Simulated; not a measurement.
# Ba3In2Cl2O5, RPBE: a self-consistent calculation at fixed positions

Program: an electronic-structure code (development build), plane waves with its own PAW datasets. The cell matches entry 2002522 of the Crystallography Open Database, at 1.043 times its volume per atom.

## Input

Lengths are in Å, energies in eV and positions fractional. Keys for the starting density, mixing and convergence are left out.

```yaml
crystal:
  lattice:
    - [0.0, 4.295747, 0.0]
    - [4.295747, 0.0, 0.0]
    - [2.147873, 2.147873, -12.640604]
  atoms:
    - { symbol: Ba, position: [0.5, 0.5, 0.0] }
    - { symbol: Ba, position: [0.3386, 0.3386, 0.3228] }
    - { symbol: Ba, position: [0.6614, 0.6614, 0.6772] }
    - { symbol: In, position: [0.0822, 0.0822, 0.8356] }
    - { symbol: In, position: [0.9178, 0.9178, 0.1644] }
    - { symbol: Cl, position: [0.2053, 0.2053, 0.5894] }
    - { symbol: Cl, position: [0.7947, 0.7947, 0.4106] }
    - { symbol: O, position: [0.594, 0.094, 0.812] }
    - { symbol: O, position: [0.094, 0.594, 0.812] }
    - { symbol: O, position: [0.406, 0.906, 0.188] }
    - { symbol: O, position: [0.906, 0.406, 0.188] }
    - { symbol: O, position: [0.0, 0.0, 0.0] }
kpoints:
  mp_grid: { grid: [4, 4, 2], shift: [0.0, 0.0, 0.5] }
magnetization:
  spin_polarized: false
scf:
  occupations: { method: fermi_dirac }
  lower_state_search: "off"
hamiltonian:
  pseudopotentials: { kind: paw }
  xc: rpbe
basis:
  ecutwfc: 420
```

## Result

- Free energy: -34116.1236 eV per cell, -2843.0103 eV per atom (its zero depends on the PAW datasets)
- Energy extrapolated to zero smearing: -34116.1236 eV per cell
- Valence electrons: 100
- k-points at the start of the run: 10
- Spin: not polarised

Electrons near each atom are the smooth valence density's integral over a sphere (radii in Å: Ba 1.40, In 1.40, Cl 1.28, O 0.95). The spheres may overlap, only waves up to 11 Å⁻¹ are summed, and the values aren't ionic charges.

| Atom | Electrons |
|---|---|
| Ba 1 | 7.32 |
| Ba 2 | 7.40 |
| Ba 3 | 7.40 |
| In 4 | 11.62 |
| In 5 | 11.62 |
| Cl 6 | 6.26 |
| Cl 7 | 6.26 |
| O 8 | 5.65 |
| O 9 | 5.65 |
| O 10 | 5.65 |
| O 11 | 5.65 |
| O 12 | 5.68 |

Long-wave Fourier components of the smooth valence density, as its integral over the cell times exp(-iG·r), in electrons:

| h k l | d, Å | Re | Im |
|---|---|---|---|
| 0 0 1 | 12.641 | 17.4 | 0.00 |
| 0 0 2 | 6.320 | -17.7 | 0.00 |
| 0 1 0 | 4.235 | 13.2 | 0.00 |
| 0 1 1 | 4.235 | 13.2 | 0.00 |
| 1 0 0 | 4.235 | 13.2 | 0.00 |
| 1 0 1 | 4.235 | 13.2 | 0.00 |
| 0 0 3 | 4.213 | -15.7 | 0.00 |
| 0 1 2 | 3.827 | 3.58 | 0.00 |
| 0 1 -1 | 3.827 | 3.58 | 0.00 |
| 1 0 2 | 3.827 | 3.58 | 0.00 |
| 1 0 -1 | 3.827 | 3.58 | 0.00 |
| 0 1 3 | 3.274 | -7.65 | 0.00 |
| 0 1 -2 | 3.274 | -7.65 | 0.00 |
| 1 0 3 | 3.274 | -7.65 | 0.00 |

This state isn't known to be the ground state.
